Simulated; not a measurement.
# MnTbO2, a composed functional: a self-consistent calculation at fixed positions

Program: an electronic-structure code (development build), plane waves with its own PAW datasets. The cell is a known structure type with other elements put in, at an estimated volume. It was generated, and needn't be a real material.

## Input

Lengths are in Å, energies in eV and positions fractional. Keys for the starting density, mixing and convergence are left out.

```yaml
crystal:
  lattice:
    - [1.793565, 3.106543, 0.0]
    - [-1.793565, 3.106543, 0.0]
    - [0.0, -2.071028, 5.579977]
  atoms:
    - { symbol: Mn, position: [0.0, 0.0, 0.0], spin: 4.5 }
    - { symbol: Tb, position: [0.5, 0.5, 0.5], spin: -6.0 }
    - { symbol: O, position: [0.108, 0.108, 0.324] }
    - { symbol: O, position: [0.892, 0.892, 0.676] }
kpoints:
  mp_grid: { grid: [4, 4, 2], shift: [0, 0, 0] }
magnetization:
  spin_polarized: true
scf:
  occupations: { method: gaussian, width: 0.0663 }
hamiltonian:
  pseudopotentials: { kind: paw }
  xc: { preset: r2scan0, exx: 0.216 }
basis:
  ecutwfc: 500
```

## Result

The hybrid ran on the mesh above. Its free energy and density were then corrected to a 6×6×3 mesh, by adding the change that an r2SCAN run showed between the two meshes.

- Free energy: -14999.8106 eV per cell, -3749.9527 eV per atom (its zero depends on the PAW datasets)
- Valence electrons: 46
- k-points at the start of the run: 14
- Spin: collinear
- Total spin moment of the cell: about -2.0 μB

Electrons near each atom are the smooth valence density's integral over a sphere (radii in Å: Mn 1.40, Tb 1.40, O 0.95). The spheres may overlap, only waves up to 11 Å⁻¹ are summed, and the values aren't ionic charges. The spin moments are the program's own, from other spheres that don't overlap.

| Atom | Electrons | Spin moment, μB |
|---|---|---|
| Mn 1 | 14.85 | 3.43 |
| Tb 2 | 16.82 | -5.93 |
| O 3 | 5.86 | 0.01 |
| O 4 | 5.86 | 0.01 |

Long-wave Fourier components of the smooth valence density, as its integral over the cell times exp(-iG·r), in electrons:

| h k l | d, Å | Re | Im |
|---|---|---|---|
| 0 0 1 | 5.580 | -7.69 | 0.00 |
| 1 1 -1 | 3.054 | 5.94 | 0.00 |
| 0 1 0 | 3.054 | 5.94 | 0.00 |
| 1 0 0 | 3.054 | 5.94 | 0.00 |
| 1 1 0 | 2.912 | 23.3 | 0.00 |
| 0 1 -1 | 2.912 | 23.2 | 0.00 |
| 1 0 -1 | 2.912 | 23.2 | 0.00 |
| 0 0 2 | 2.790 | 15.7 | 0.00 |
| 0 1 1 | 2.494 | 11.7 | 0.00 |
| 1 1 -2 | 2.494 | 11.7 | 0.00 |
| 1 0 1 | 2.494 | 11.7 | 0.00 |
| 0 1 -2 | 2.277 | -7.50 | 0.00 |
| 1 0 -2 | 2.277 | -7.50 | 0.00 |
| 1 1 1 | 2.277 | -7.50 | 0.00 |

This state isn't known to be the ground state. A hybrid can settle in a wrong state on a partly filled d or f shell, so these values are doubtful.
